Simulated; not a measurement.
# Pr2Si4Au4B, PBE: a self-consistent calculation at fixed positions

Program: an electronic-structure code (development build), plane waves with its own PAW datasets. The cell is a crystal's, with a point defect. It was generated, and needn't be a real material.

## Input

Lengths are in Å, energies in eV and positions fractional. Keys for the starting density, mixing and convergence are left out.

```yaml
crystal:
  lattice:
    - [-2.055185, 2.31181, 5.163672]
    - [4.266804, 0.047877, 0.045841]
    - [2.15094, 6.328919, -4.867122]
  atoms:
    - { symbol: Pr, position: [0.999146, 0.001916, 0.000235] }
    - { symbol: Pr, position: [0.491086, 0.996846, 0.491893] }
    - { symbol: Si, position: [0.087358, 0.388567, 0.30825] }
    - { symbol: Si, position: [0.579842, 0.388976, 0.805149] }
    - { symbol: Si, position: [0.410439, 0.606843, 0.196813] }
    - { symbol: Si, position: [0.914065, 0.621477, 0.698367] }
    - { symbol: Au, position: [0.122771, 0.239663, 0.624268] }
    - { symbol: Au, position: [0.626226, 0.23464, 0.124807] }
    - { symbol: Au, position: [0.378967, 0.744012, 0.876493] }
    - { symbol: Au, position: [0.87332, 0.742666, 0.378931] }
    - { symbol: B, position: [0.188156, 0.854413, 0.684956] }
kpoints:
  mp_grid: { grid: [3, 5, 3], shift: [0.5, 0.0, 0.5] }
magnetization:
  spin_polarized: false
scf:
  occupations: { method: fermi_dirac }
  lower_state_search: "off"
hamiltonian:
  pseudopotentials: { kind: paw }
  xc: pbe
basis:
  ecutwfc: 420
```

## Result

- Free energy: -69162.4282 eV per cell, -6287.4935 eV per atom (its zero depends on the PAW datasets)
- Energy extrapolated to zero smearing: -69162.0047 eV per cell
- Valence electrons: 121
- k-points at the start of the run: 23
- Spin: not polarised

Electrons near each atom are the smooth valence density's integral over a sphere (radii in Å: Pr 1.40, Si 1.40, Au 1.40, B 1.15). The spheres may overlap, only waves up to 11 Å⁻¹ are summed, and the values aren't ionic charges.

| Atom | Electrons |
|---|---|
| Pr 1 | 10.43 |
| Pr 2 | 10.49 |
| Si 3 | 3.66 |
| Si 4 | 3.65 |
| Si 5 | 3.65 |
| Si 6 | 4.32 |
| Au 7 | 18.52 |
| Au 8 | 18.03 |
| Au 9 | 18.53 |
| Au 10 | 18.04 |
| B 11 | 5.08 |

Long-wave Fourier components of the smooth valence density, as its integral over the cell times exp(-iG·r), in electrons:

| h k l | d, Å | Re | Im |
|---|---|---|---|
| 0 0 1 | 7.756 | -1.33 | 2.02 |
| 1 0 0 | 5.528 | 0.73 | -2.21 |
| 1 0 -1 | 5.103 | -44.8 | -0.10 |
| 1 0 1 | 4.073 | 10.2 | 2.40 |
| 0 1 0 | 3.964 | 11.9 | 1.83 |
| 1 -1 -1 | 3.907 | 6.69 | 1.56 |
| 0 0 2 | 3.878 | 8.98 | -0.59 |
| 0 1 1 | 3.823 | -1.86 | -0.49 |
| 1 -1 0 | 3.736 | -1.02 | -1.12 |
| 1 0 -2 | 3.596 | 1.23 | 2.79 |
| 0 1 -1 | 3.295 | 1.45 | -1.42 |
| 1 -1 -2 | 3.287 | 1.68 | 0.00 |
| 0 1 2 | 3.065 | -31.3 | -3.44 |
| 1 -1 1 | 3.001 | -29.8 | 3.73 |

This state isn't known to be the ground state.
